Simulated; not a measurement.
# Br6B2, r2SCAN: a self-consistent calculation at fixed positions

Program: an electronic-structure code (development build), plane waves with its own PAW datasets. The cell is a crystal's, with a point defect. It was generated, and needn't be a real material.

## Input

Lengths are in Å, energies in eV and positions fractional. Keys for the starting density, mixing and convergence are left out.

```yaml
crystal:
  lattice:
    - [6.474274, -0.01855, 0.040087]
    - [-3.253202, 5.65286, 0.010976]
    - [0.042953, 0.038379, 6.986642]
  atoms:
    - { symbol: Br, position: [0.328223, 0.004193, 0.258542] }
    - { symbol: Br, position: [0.33193, 0.32659, 0.746561] }
    - { symbol: Br, position: [0.984379, 0.344324, 0.225436] }
    - { symbol: B, position: [0.67011, 0.975471, 0.725283] }
    - { symbol: Br, position: [0.630463, 0.640826, 0.253888] }
    - { symbol: Br, position: [0.053582, 0.659524, 0.719896] }
    - { symbol: B, position: [0.353863, 0.666623, 0.212757] }
    - { symbol: Br, position: [0.660254, 0.323496, 0.7673] }
kpoints:
  mp_grid: { grid: [3, 3, 3], shift: [0.0, 0.0, 0.0] }
magnetization:
  spin_polarized: false
scf:
  occupations: { method: methfessel_paxton, width: 0.0573 }
  lower_state_search: "off"
hamiltonian:
  pseudopotentials: { kind: paw }
  xc: r2scan
basis:
  ecutwfc: 500
```

## Result

- Free energy: -17064.5197 eV per cell, -2133.0650 eV per atom (its zero depends on the PAW datasets)
- Energy extrapolated to zero smearing: -17064.5197 eV per cell
- Valence electrons: 48
- k-points at the start of the run: 14
- Spin: not polarised

Electrons near each atom are the smooth valence density's integral over a sphere (radii in Å: Br 1.40, B 1.15). The spheres may overlap, only waves up to 11 Å⁻¹ are summed, and the values aren't ionic charges.

| Atom | Electrons |
|---|---|
| Br 1 | 5.95 |
| Br 2 | 6.22 |
| Br 3 | 5.98 |
| B 4 | 1.90 |
| Br 5 | 6.14 |
| Br 6 | 6.08 |
| B 7 | 2.37 |
| Br 8 | 6.34 |

Long-wave Fourier components of the smooth valence density, as its integral over the cell times exp(-iG·r), in electrons:

| h k l | d, Å | Re | Im |
|---|---|---|---|
| 0 0 1 | 6.986 | 0.00 | -0.07 |
| 0 1 0 | 5.643 | -7.71 | -3.10 |
| 1 -1 0 | 5.630 | -3.73 | -4.38 |
| 1 0 0 | 5.602 | -3.37 | -2.30 |
| 0 1 1 | 4.414 | 4.19 | -4.58 |
| 1 0 1 | 4.405 | -1.74 | 1.05 |
| 1 -1 1 | 4.395 | 6.24 | 0.19 |
| 1 -1 -1 | 4.372 | -6.54 | 1.68 |
| 0 1 -1 | 4.366 | -5.62 | 1.56 |
| 1 0 -1 | 4.336 | 1.28 | -0.23 |
| 0 0 2 | 3.493 | -23.4 | -2.40 |
| 1 -2 0 | 3.261 | -1.62 | -1.84 |
| 1 1 0 | 3.245 | -2.44 | -1.73 |
| 2 -1 0 | 3.237 | -7.78 | 2.05 |

This state isn't known to be the ground state.
